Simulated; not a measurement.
# Hg2Sr2, PBE with spin-orbit coupling: a self-consistent calculation at fixed positions

Program: an electronic-structure code (development build), plane waves with its own PAW datasets. The cell is strained, with displaced atoms. It was generated, and needn't be a real material.

## Input

Lengths are in Å, energies in eV and positions fractional. Keys for the starting density, mixing and convergence are left out.

```yaml
crystal:
  lattice:
    - [3.91238, 0.120888, -3.797001]
    - [0.077752, 3.948883, -0.043136]
    - [3.888929, 0.034615, 3.77355]
  atoms:
    - { symbol: Hg, position: [0.998062, 0.976513, 0.975097] }
    - { symbol: Hg, position: [0.498736, 0.968065, 0.488873] }
    - { symbol: Sr, position: [0.001142, 0.479386, 0.4994] }
    - { symbol: Sr, position: [0.495031, 0.481735, 0.014076] }
kpoints:
  mp_grid: { grid: [4, 5, 4], shift: [0.5, 0.5, 0.5] }
magnetization:
  noncollinear: true
  spin_orbit: true
scf:
  occupations: { method: gaussian, width: 0.1689 }
hamiltonian:
  pseudopotentials: { kind: paw_fr }
  xc: pbe
basis:
  ecutwfc: 420
```

## Result

- Free energy: -34799.9847 eV per cell, -8699.9962 eV per atom (its zero depends on the PAW datasets)
- Energy extrapolated to zero smearing: -34799.9717 eV per cell
- Valence electrons: 60
- k-points at the start of the run: 40
- Spin: spinor wavefunctions, with every site's spin moment under 0.01 μB

Electrons near each atom are the smooth valence density's integral over a sphere (radii in Å: Hg 1.40, Sr 1.40). The spheres may overlap, only waves up to 11 Å⁻¹ are summed, and the values aren't ionic charges.

| Atom | Electrons |
|---|---|
| Hg 1 | 18.63 |
| Hg 2 | 18.63 |
| Sr 3 | 8.06 |
| Sr 4 | 8.06 |

Long-wave Fourier components of the smooth valence density, as its integral over the cell times exp(-iG·r), in electrons:

| h k l | d, Å | Re | Im |
|---|---|---|---|
| 1 0 0 | 5.446 | 0.00 | -0.21 |
| 0 0 1 | 5.416 | -0.20 | 0.79 |
| 0 1 0 | 3.946 | 17.7 | 3.76 |
| 1 0 1 | 3.898 | 17.8 | 4.06 |
| 1 0 -1 | 3.784 | 17.7 | -3.68 |
| 1 1 0 | 3.263 | 0.11 | -0.53 |
| 0 1 1 | 3.207 | -0.16 | 0.94 |
| 0 1 -1 | 3.172 | 0.17 | -2.18 |
| 1 -1 0 | 3.131 | 0.15 | 0.98 |
| 1 1 1 | 2.830 | 31.1 | 7.73 |
| 1 1 -1 | 2.762 | 31.2 | 3.08 |
| 2 0 0 | 2.723 | 30.9 | 0.65 |
| 1 -1 1 | 2.720 | 30.7 | -2.38 |
| 0 0 2 | 2.708 | 30.0 | 4.41 |

This state isn't known to be the ground state.
